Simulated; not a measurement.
# HoCl4, PBE: a self-consistent calculation at fixed positions

Program: an electronic-structure code (development build), plane waves with its own PAW datasets. The system is an isolated atom, molecule or cluster in a periodic box.

## Input

Lengths are in Å, energies in eV and positions fractional. Keys for the starting density, mixing and convergence are left out.

```yaml
crystal:
  lattice:
    - [13.507934, 0.0, 0.0]
    - [0.0, 13.507934, 0.0]
    - [0.0, 0.0, 13.507934]
  atoms:
    - { symbol: Ho, position: [0.5, 0.5, 0.5] }
    - { symbol: Cl, position: [0.620360777, 0.620360777, 0.620360777] }
    - { symbol: Cl, position: [0.620360777, 0.379639223, 0.379639223] }
    - { symbol: Cl, position: [0.379639223, 0.620360777, 0.379639223] }
    - { symbol: Cl, position: [0.379639223, 0.379639223, 0.620360777] }
kpoints:
  mp_grid: { grid: [1, 1, 1], shift: [0.0, 0.0, 0.0] }
magnetization:
  spin_polarized: false
scf:
  occupations: { method: fermi_dirac }
  lower_state_search: "off"
hamiltonian:
  pseudopotentials: { kind: paw }
  xc: pbe
total_charge: 1
basis:
  ecutwfc: 420
```

## Result

- Free energy: -15631.5683 eV per cell, -3126.3137 eV per atom (its zero depends on the PAW datasets)
- Energy extrapolated to zero smearing: -15631.0133 eV per cell
- Valence electrons: 48
- k-points at the start of the run: 1
- Spin: not polarised

Electrons near each atom are the smooth valence density's integral over a sphere (radii in Å: Ho 1.40, Cl 1.28). The spheres may overlap, only waves up to 11 Å⁻¹ are summed, and the values aren't ionic charges.

| Atom | Electrons |
|---|---|
| Ho 1 | 18.59 |
| Cl 2 | 5.94 |
| Cl 3 | 5.94 |
| Cl 4 | 5.94 |
| Cl 5 | 5.94 |

Long-wave Fourier components of the smooth valence density, as its integral over the cell times exp(-iG·r), in electrons:

| h k l | d, Å | Re | Im |
|---|---|---|---|
| 0 0 1 | 13.508 | -39.2 | 0.00 |
| 0 1 0 | 13.508 | -39.2 | 0.00 |
| 1 0 0 | 13.508 | -39.2 | 0.00 |
| 0 1 1 | 9.552 | 33.0 | 0.00 |
| 0 1 -1 | 9.552 | 33.0 | 0.00 |
| 1 0 1 | 9.552 | 33.0 | 0.00 |
| 1 0 -1 | 9.552 | 33.0 | 0.00 |
| 1 1 0 | 9.552 | 33.0 | 0.00 |
| 1 -1 0 | 9.552 | 33.0 | 0.00 |
| 1 1 1 | 7.799 | -28.4 | -8.05 |
| 1 1 -1 | 7.799 | -28.4 | 8.05 |
| 1 -1 1 | 7.799 | -28.4 | 8.05 |
| 1 -1 -1 | 7.799 | -28.4 | -8.05 |
| 0 0 2 | 6.754 | 19.9 | 0.00 |

This state isn't known to be the ground state.
